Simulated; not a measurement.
# Cl6HfTe4, a composed functional: a self-consistent calculation at fixed positions

Program: an electronic-structure code (development build), plane waves with its own PAW datasets. The cell is strained, with displaced atoms. It was generated, and needn't be a real material.

## Input

Lengths are in Å, energies in eV and positions fractional. Keys for the starting density, mixing and convergence are left out.

```yaml
crystal:
  lattice:
    - [6.84853, 0.001425, 0.012835]
    - [0.634556, 6.769186, -0.047691]
    - [1.980216, 1.948524, 7.331683]
  atoms:
    - { symbol: Cl, position: [0.121301, 0.652254, 0.111189] }
    - { symbol: Cl, position: [0.880774, 0.34959, 0.895182] }
    - { symbol: Hf, position: [0.999837, 0.007395, 0.997104] }
    - { symbol: Cl, position: [0.21806, 0.029352, 0.692261] }
    - { symbol: Cl, position: [0.782971, 0.980018, 0.309444] }
    - { symbol: Cl, position: [0.263412, 0.124421, 0.074086] }
    - { symbol: Cl, position: [0.727436, 0.873828, 0.906555] }
    - { symbol: Te, position: [0.512347, 0.423841, 0.279204] }
    - { symbol: Te, position: [0.502035, 0.576463, 0.715751] }
    - { symbol: Te, position: [0.268388, 0.681268, 0.4609] }
    - { symbol: Te, position: [0.724189, 0.313955, 0.539441] }
kpoints:
  mp_grid: { grid: [3, 3, 3], shift: [0.0, 0.5, 0.0] }
magnetization:
  spin_polarized: false
scf:
  occupations: { method: fermi_dirac, width: 0.0148 }
hamiltonian:
  pseudopotentials: { kind: paw }
  xc: { exchange: r2scan, correlation: pbe }
basis:
  ecutwfc: 500
```

## Result

- Free energy: -50222.5764 eV per cell, -4565.6888 eV per atom (its zero depends on the PAW datasets)
- Energy extrapolated to zero smearing: -50222.5764 eV per cell
- Valence electrons: 132
- k-points at the start of the run: 14
- Spin: not polarised

Electrons near each atom are the smooth valence density's integral over a sphere (radii in Å: Cl 1.28, Hf 1.40, Te 1.40). The spheres may overlap, only waves up to 11 Å⁻¹ are summed, and the values aren't ionic charges.

| Atom | Electrons |
|---|---|
| Cl 1 | 6.27 |
| Cl 2 | 6.30 |
| Hf 3 | 23.97 |
| Cl 4 | 6.28 |
| Cl 5 | 6.27 |
| Cl 6 | 6.33 |
| Cl 7 | 6.27 |
| Te 8 | 13.95 |
| Te 9 | 13.95 |
| Te 10 | 13.92 |
| Te 11 | 13.96 |

Long-wave Fourier components of the smooth valence density, as its integral over the cell times exp(-iG·r), in electrons:

| h k l | d, Å | Re | Im |
|---|---|---|---|
| 0 0 1 | 7.342 | 6.60 | 0.86 |
| 1 0 0 | 6.621 | 1.66 | 1.07 |
| 0 1 0 | 6.554 | 1.03 | -1.46 |
| 0 1 1 | 5.640 | 32.8 | -0.22 |
| 1 0 1 | 5.632 | 30.3 | -0.55 |
| 1 1 1 | 4.816 | 12.9 | -3.23 |
| 1 1 0 | 4.725 | 60.8 | -1.41 |
| 1 -1 0 | 4.594 | 21.7 | 0.18 |
| 1 0 -1 | 4.419 | 38.2 | -0.39 |
| 0 1 -1 | 4.376 | 34.8 | -2.09 |
| 1 -1 -1 | 3.910 | 35.6 | -0.45 |
| 1 -1 1 | 3.878 | 26.4 | 2.34 |
| 0 0 2 | 3.671 | 18.1 | 0.58 |
| 0 1 2 | 3.611 | 19.7 | 0.00 |

This state isn't known to be the ground state.
